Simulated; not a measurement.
# F6TiAg, PBE +U: a self-consistent calculation at fixed positions

Program: an electronic-structure code (development build), plane waves with its own PAW datasets. The cell is strained, with displaced atoms. It was generated, and needn't be a real material.

## Input

Lengths are in Å, energies in eV and positions fractional. Keys for the starting density, mixing and convergence are left out.

```yaml
crystal:
  lattice:
    - [5.095233, -0.052187, -0.005285]
    - [-2.475244, 4.515284, 0.01623]
    - [-0.098824, -2.95051, 4.781936]
  atoms:
    - { symbol: F, position: [0.536828, 0.419201, 0.731627] }
    - { symbol: F, position: [0.374974, 0.509556, 0.278486] }
    - { symbol: Ti, position: [0.522126, 0.989926, 0.495798], spin: 1.0 }
    - { symbol: F, position: [0.299071, 0.894303, 0.759623] }
    - { symbol: F, position: [0.725795, 0.098725, 0.27218] }
    - { symbol: F, position: [0.86944, 0.127209, 0.68964] }
    - { symbol: F, position: [0.140873, 0.876697, 0.281549] }
    - { symbol: Ag, position: [0.021617, 0.013025, 0.001358] }
kpoints:
  mp_grid: { grid: [4, 5, 4], shift: [0.5, 0.5, 0.0] }
magnetization:
  spin_polarized: true
scf:
  occupations: { method: fermi_dirac }
hamiltonian:
  pseudopotentials: { kind: paw }
  xc: pbe
  hubbard:
    projectors: all-electron-ortho-atomic
    sites: [{ species: Ti, l: d, u_eff: 5.18 }]
basis:
  ecutwfc: 420
```

## Result

- Free energy: -14938.7529 eV per cell, -1867.3441 eV per atom (its zero depends on the PAW datasets)
- Energy extrapolated to zero smearing: -14938.6965 eV per cell
- Valence electrons: 73
- k-points at the start of the run: 40
- Spin: collinear
- Total spin moment of the cell: about 1.0 μB

Electrons near each atom are the smooth valence density's integral over a sphere (radii in Å: F 0.96, Ti 1.40, Ag 1.40). The spheres may overlap, only waves up to 11 Å⁻¹ are summed, and the values aren't ionic charges. The spin moments are the program's own, from other spheres that don't overlap.

| Atom | Electrons | Spin moment, μB |
|---|---|---|
| F 1 | 6.67 | 0.07 |
| F 2 | 6.75 | 0.07 |
| Ti 3 | 12.71 | 0.00 |
| F 4 | 6.72 | 0.10 |
| F 5 | 6.78 | 0.04 |
| F 6 | 6.81 | 0.02 |
| F 7 | 6.72 | 0.06 |
| Ag 8 | 17.91 | 0.53 |

Eigenvalues of the Hubbard occupation matrices (spin up; spin down):

- Ti 3 3d: 0.14 0.15 0.15 0.24 0.27; 0.14 0.15 0.16 0.24 0.27

Long-wave Fourier components of the smooth valence density, as the integral over the cell of the density times exp(-iG·r), in electrons:

| h k l | d, Å | Re | Im |
|---|---|---|---|
| 0 0 1 | 4.791 | 0.55 | -0.58 |
| 0 1 -1 | 4.271 | 0.77 | 0.19 |
| 1 -1 0 | 4.244 | 4.93 | 2.26 |
| 1 0 0 | 4.239 | 1.17 | -3.93 |
| 0 1 0 | 3.828 | 29.3 | -3.10 |
| 1 0 -1 | 3.786 | 23.9 | -1.88 |
| 1 -1 1 | 3.738 | 26.0 | -4.53 |
| 1 -1 -1 | 2.810 | 13.7 | -3.94 |
| 0 1 -2 | 2.789 | 17.8 | 0.67 |
| 1 0 1 | 2.788 | 15.3 | -5.75 |
| 1 1 -1 | 2.587 | 2.56 | -4.95 |
| 1 -2 1 | 2.574 | 6.18 | -0.18 |
| 2 -1 0 | 2.547 | 1.86 | -3.78 |
| 0 1 1 | 2.434 | 7.15 | 0.14 |

This state isn't known to be the ground state.
